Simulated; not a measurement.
# Cu2O2, PBE +U: a self-consistent calculation at fixed positions

Program: an electronic-structure code (development build), plane waves with its own PAW datasets. The cell is a known structure type with other elements put in, at an estimated volume. It was generated, and needn't be a real material.

## Input

Lengths are in Å, energies in eV and positions fractional. Keys for the starting density, mixing and convergence are left out.

```yaml
crystal:
  lattice:
    - [2.15150753, 2.15150753, 0.0]
    - [-2.15150753, 2.15150753, 0.0]
    - [0.0, 0.0, 4.30301506]
  atoms:
    - { symbol: Cu, position: [0.0, 0.0, 0.0], spin: 1.0 }
    - { symbol: Cu, position: [0.5, 0.5, 0.5], spin: 1.0 }
    - { symbol: O, position: [0.0, 0.0, 0.5] }
    - { symbol: O, position: [0.5, 0.5, 0.0] }
kpoints:
  mp_grid: { grid: [6, 6, 4], shift: [0.5, 0.5, 0.0] }
magnetization:
  spin_polarized: true
scf:
  occupations: { method: fermi_dirac, width: 0.0247 }
hamiltonian:
  pseudopotentials: { kind: paw }
  xc: pbe
  hubbard:
    projectors: all-electron-ortho-atomic
    sites: [{ species: Cu, l: d, u_eff: 1.96 }]
basis:
  ecutwfc: 420
```

## Result

- Free energy: -14380.9120 eV per cell, -3595.2280 eV per atom (its zero depends on the PAW datasets)
- Energy extrapolated to zero smearing: -14380.9101 eV per cell
- Valence electrons: 50
- k-points at the start of the run: 18
- Spin: collinear
- Total spin moment of the cell: about 0.3 μB

Electrons near each atom are the smooth valence density's integral over a sphere (radii in Å: Cu 1.40, O 0.95). The spheres may overlap, only waves up to 11 Å⁻¹ are summed, and the values aren't ionic charges. The spin moments are the program's own, from other spheres that don't overlap.

| Atom | Electrons | Spin moment, μB |
|---|---|---|
| Cu 1 | 18.60 | 0.08 |
| Cu 2 | 18.60 | 0.08 |
| O 3 | 5.62 | 0.06 |
| O 4 | 5.62 | 0.06 |

Long-wave Fourier components of the smooth valence density, as its integral over the cell times exp(-iG·r), in electrons:

| h k l | d, Å | Re | Im |
|---|---|---|---|
| 0 1 1 | 2.484 | 18.8 | 0.00 |
| 0 1 -1 | 2.484 | 18.8 | 0.00 |
| 1 0 1 | 2.484 | 18.8 | 0.00 |
| 1 0 -1 | 2.484 | 18.8 | 0.00 |
| 0 0 2 | 2.151 | 30.6 | 0.00 |
| 1 1 0 | 2.151 | 30.6 | 0.00 |
| 1 -1 0 | 2.151 | 30.6 | 0.00 |
| 0 2 0 | 1.521 | 21.2 | 0.00 |
| 1 1 2 | 1.521 | 21.2 | 0.00 |
| 1 1 -2 | 1.521 | 21.2 | 0.00 |
| 1 -1 2 | 1.521 | 21.2 | 0.00 |
| 1 -1 -2 | 1.521 | 21.2 | 0.00 |
| 2 0 0 | 1.521 | 21.2 | 0.00 |
| 0 1 3 | 1.297 | 11.8 | 0.00 |

This state isn't known to be the ground state.
